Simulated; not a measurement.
# Sm3NIn, r2SCAN +U: a self-consistent calculation at fixed positions

Program: an electronic-structure code (development build), plane waves with its own PAW datasets. The cell is strained, with displaced atoms. It was generated, and needn't be a real material.

## Input

Lengths are in Å, energies in eV and positions fractional. Keys for the starting density, mixing and convergence are left out.

```yaml
crystal:
  lattice:
    - [4.759164, 0.015411, 0.009498]
    - [0.015411, 4.728864, 0.010422]
    - [0.009498, 0.010422, 4.760682]
  atoms:
    - { symbol: Sm, position: [0.500545, 0.526286, 0.988715], spin: 5.0 }
    - { symbol: Sm, position: [0.994704, 0.510717, 0.47783], spin: 5.0 }
    - { symbol: Sm, position: [0.535282, 0.010896, 0.492575], spin: 5.0 }
    - { symbol: "N", position: [0.503408, 0.502096, 0.497413] }
    - { symbol: In, position: [0.015589, 0.97514, 0.989554] }
kpoints:
  mp_grid: { grid: [4, 4, 4], shift: [0.0, 0.5, 0.0] }
magnetization:
  spin_polarized: true
scf:
  occupations: { method: fermi_dirac }
hamiltonian:
  pseudopotentials: { kind: paw }
  xc: r2scan
  hubbard:
    projectors: all-electron-ortho-atomic
    sites: [{ species: Sm, l: f, u_eff: 3.34 }]
basis:
  ecutwfc: 500
```

## Result

- Free energy: -30773.2913 eV per cell, -6154.6583 eV per atom (its zero depends on the PAW datasets)
- Energy extrapolated to zero smearing: -30773.2140 eV per cell
- Valence electrons: 66
- k-points at the start of the run: 32
- Spin: collinear
- Total spin moment of the cell: about 16.4 μB

Electrons near each atom are the smooth valence density's integral over a sphere (radii in Å: Sm 1.40, N 1.02, In 1.40). The spheres may overlap, only waves up to 11 Å⁻¹ are summed, and the values aren't ionic charges. The spin moments are the program's own, from other spheres that don't overlap.

| Atom | Electrons | Spin moment, μB |
|---|---|---|
| Sm 1 | 13.86 | 5.19 |
| Sm 2 | 13.86 | 5.18 |
| Sm 3 | 13.86 | 5.16 |
| N 4 | 5.01 | -0.22 |
| In 5 | 11.69 | -0.09 |

Long-wave Fourier components of the smooth valence density, as the integral over the cell of the density times exp(-iG·r), in electrons:

| h k l | d, Å | Re | Im |
|---|---|---|---|
| 0 0 1 | 4.761 | -6.06 | -0.77 |
| 1 0 0 | 4.759 | -5.90 | 2.19 |
| 0 1 0 | 4.729 | -6.09 | 3.64 |
| 1 0 1 | 3.372 | 2.65 | -4.25 |
| 1 1 0 | 3.365 | 2.89 | 1.80 |
| 0 1 1 | 3.362 | 2.44 | 3.65 |
| 1 0 -1 | 3.359 | 2.24 | -2.31 |
| 0 1 -1 | 3.348 | 2.71 | 2.03 |
| 1 -1 0 | 3.344 | 2.40 | -0.12 |
| 1 1 1 | 2.756 | 27.1 | -0.92 |
| 1 1 -1 | 2.740 | 26.5 | -5.70 |
| 1 -1 -1 | 2.736 | 26.7 | -3.24 |
| 1 -1 1 | 2.736 | 26.6 | 1.53 |
| 0 0 2 | 2.380 | 28.4 | 4.25 |

A later search on this cell and these settings reached a lower state, so the state above isn't the ground state. An open f shell has many self-consistent states, and a run often ends in a higher one.
